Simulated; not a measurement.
# Re6Ga6Si6N2Nb2Cr2, PBE: a self-consistent calculation at fixed positions

Program: an electronic-structure code (development build), plane waves with its own PAW datasets. The cell is a stack of two films. It was generated, and needn't be a real material.

## Input

Lengths are in Å, energies in eV and positions fractional. Keys for the starting density, mixing and convergence are left out.

```yaml
crystal:
  lattice:
    - [3.074411, -0.012593, -0.048311]
    - [0.032448, -7.955097, -0.041052]
    - [-0.20275, 0.066865, 13.271208]
  atoms:
    - { symbol: Re, position: [0.771993, 0.791614, 0.134794] }
    - { symbol: Re, position: [0.759739, 0.92727, 0.379502] }
    - { symbol: Re, position: [0.742326, 0.06494, 0.635473] }
    - { symbol: Re, position: [0.278331, 0.328973, 0.115629] }
    - { symbol: Re, position: [0.265767, 0.461514, 0.373124] }
    - { symbol: Re, position: [0.235337, 0.60716, 0.635118] }
    - { symbol: Ga, position: [0.273784, 0.029765, 0.21585] }
    - { symbol: Ga, position: [0.266791, 0.147152, 0.454769] }
    - { symbol: Ga, position: [0.277981, 0.286754, 0.715588] }
    - { symbol: Ga, position: [0.780445, 0.107552, 0.039408] }
    - { symbol: Ga, position: [0.790676, 0.25002, 0.284092] }
    - { symbol: Ga, position: [0.767142, 0.368764, 0.537566] }
    - { symbol: Si, position: [0.750987, 0.521245, 0.214018] }
    - { symbol: Si, position: [0.763254, 0.659248, 0.467244] }
    - { symbol: Si, position: [0.770796, 0.786532, 0.716004] }
    - { symbol: Si, position: [0.249271, 0.597175, 0.0386] }
    - { symbol: Si, position: [0.261342, 0.740731, 0.294491] }
    - { symbol: Si, position: [0.264831, 0.877183, 0.544119] }
    - { symbol: "N", position: [0.513688, 0.829727, 0.821714] }
    - { symbol: "N", position: [0.046339, 0.52588, 0.930462] }
    - { symbol: Nb, position: [0.549939, 0.503952, 0.827955] }
    - { symbol: Nb, position: [0.055154, 0.837031, 0.929559] }
    - { symbol: Cr, position: [0.553574, 0.083339, 0.825007] }
    - { symbol: Cr, position: [0.003459, 0.25847, 0.928393] }
kpoints:
  mp_grid: { grid: [6, 3, 2], shift: [0.5, 0.5, 0.0] }
magnetization:
  spin_polarized: false
scf:
  occupations: { method: fermi_dirac }
  lower_state_search: "off"
hamiltonian:
  pseudopotentials: { kind: paw }
  xc: pbe
basis:
  ecutwfc: 420
```

## Result

- Free energy: -108345.8406 eV per cell, -4514.4100 eV per atom (its zero depends on the PAW datasets)
- Energy extrapolated to zero smearing: -108345.6098 eV per cell
- Valence electrons: 256
- k-points at the start of the run: 18
- Spin: not polarised

Electrons near each atom are the smooth valence density's integral over a sphere (radii in Å: Re 1.40, Ga 1.40, Si 1.40, N 1.02, Nb 1.40, Cr 1.40). The spheres may overlap, only waves up to 11 Å⁻¹ are summed, and the values aren't ionic charges.

| Atom | Electrons |
|---|---|
| Re 1 | 13.87 |
| Re 2 | 14.04 |
| Re 3 | 13.91 |
| Re 4 | 13.93 |
| Re 5 | 13.96 |
| Re 6 | 13.96 |
| Ga 7 | 12.48 |
| Ga 8 | 12.55 |
| Ga 9 | 12.62 |
| Ga 10 | 12.76 |
| Ga 11 | 12.62 |
| Ga 12 | 12.36 |
| Si 13 | 4.06 |
| Si 14 | 3.94 |
| Si 15 | 4.79 |
| Si 16 | 4.74 |
| Si 17 | 4.14 |
| Si 18 | 4.05 |
| N 19 | 5.20 |
| N 20 | 5.23 |
| Nb 21 | 11.68 |
| Nb 22 | 11.60 |
| Cr 23 | 13.77 |
| Cr 24 | 13.94 |

Long-wave Fourier components of the smooth valence density, as its integral over the cell times exp(-iG·r), in electrons:

| h k l | d, Å | Re | Im |
|---|---|---|---|
| 0 0 1 | 13.266 | 3.32 | 1.59 |
| 0 1 0 | 7.955 | 13.4 | -36.0 |
| 0 1 -1 | 6.852 | 7.06 | 11.6 |
| 0 1 1 | 6.792 | 7.52 | -5.42 |
| 0 0 2 | 6.633 | -3.03 | 6.93 |
| 0 1 -2 | 5.120 | -5.48 | -3.86 |
| 0 1 2 | 5.069 | 0.12 | -0.42 |
| 0 0 3 | 4.422 | -1.11 | 1.76 |
| 0 2 0 | 3.977 | -2.04 | -0.06 |
| 0 1 -3 | 3.881 | -0.67 | -0.45 |
| 0 1 3 | 3.849 | -4.05 | -4.02 |
| 0 2 -1 | 3.820 | -32.7 | -0.62 |
| 0 2 1 | 3.799 | -1.28 | 4.27 |
| 0 2 -2 | 3.426 | 4.82 | -11.1 |

This state isn't known to be the ground state.
